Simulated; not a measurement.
# Cd2CaAs2, ωPBEh with spin-orbit coupling: a self-consistent calculation at fixed positions

Program: an electronic-structure code (development build), plane waves with its own PAW datasets. The cell is a known structure type with other elements put in, at an estimated volume. It was generated, and needn't be a real material.

## Input

Lengths are in Å, energies in eV and positions fractional. Keys for the starting density, mixing and convergence are left out.

```yaml
crystal:
  lattice:
    - [2.217267, 3.840418, 0.0]
    - [-2.217267, 3.840418, 0.0]
    - [0.0, 0.0, 7.289971]
  atoms:
    - { symbol: Cd, position: [0.3333, 0.3334, 0.6369] }
    - { symbol: Cd, position: [0.6667, 0.6666, 0.3631] }
    - { symbol: Ca, position: [0.0, 0.0, 0.0] }
    - { symbol: As, position: [0.3333, 0.3334, 0.2405] }
    - { symbol: As, position: [0.6667, 0.6666, 0.7595] }
kpoints:
  mp_grid: { grid: [3, 3, 2], shift: [0, 0, 0] }
magnetization:
  noncollinear: true
  spin_orbit: true
scf:
  occupations: { method: gaussian, width: 0.0101 }
hamiltonian:
  pseudopotentials: { kind: paw_fr }
  xc: wpbeh
basis:
  ecutwfc: 420
```

## Result

The hybrid ran on the mesh above. Its free energy and density were then corrected to a 5×5×3 mesh, by adding the change that a PBE run showed between the two meshes.

- Free energy: -28043.3770 eV per cell, -5608.6754 eV per atom (its zero depends on the PAW datasets)
- Valence electrons: 80
- k-points at the start of the run: 8
- Spin: spinor wavefunctions, with every site's spin moment under 0.01 μB

Electrons near each atom are the smooth valence density's integral over a sphere (radii in Å: Cd 1.40, Ca 1.40, As 1.40). The spheres may overlap, only waves up to 11 Å⁻¹ are summed, and the values aren't ionic charges.

| Atom | Electrons |
|---|---|
| Cd 1 | 18.73 |
| Cd 2 | 18.73 |
| Ca 3 | 8.36 |
| As 4 | 14.14 |
| As 5 | 14.14 |

Long-wave Fourier components of the smooth valence density, as its integral over the cell times exp(-iG·r), in electrons:

| h k l | d, Å | Re | Im |
|---|---|---|---|
| 0 0 1 | 7.290 | -13.7 | 0.00 |
| 0 1 0 | 3.840 | -20.5 | 0.00 |
| 1 1 0 | 3.840 | -20.4 | 0.00 |
| 1 0 0 | 3.840 | -20.4 | 0.00 |
| 0 0 2 | 3.645 | -20.6 | 0.00 |
| 0 1 1 | 3.398 | 15.1 | 0.00 |
| 0 1 -1 | 3.398 | 14.7 | 0.00 |
| 1 1 1 | 3.398 | 14.7 | 0.00 |
| 1 1 -1 | 3.398 | 15.1 | 0.00 |
| 1 0 1 | 3.398 | 15.1 | 0.00 |
| 1 0 -1 | 3.398 | 14.7 | 0.00 |
| 0 1 2 | 2.644 | -6.96 | 0.00 |
| 0 1 -2 | 2.644 | 38.9 | 0.00 |
| 1 0 2 | 2.644 | -6.98 | 0.00 |

This state isn't known to be the ground state.
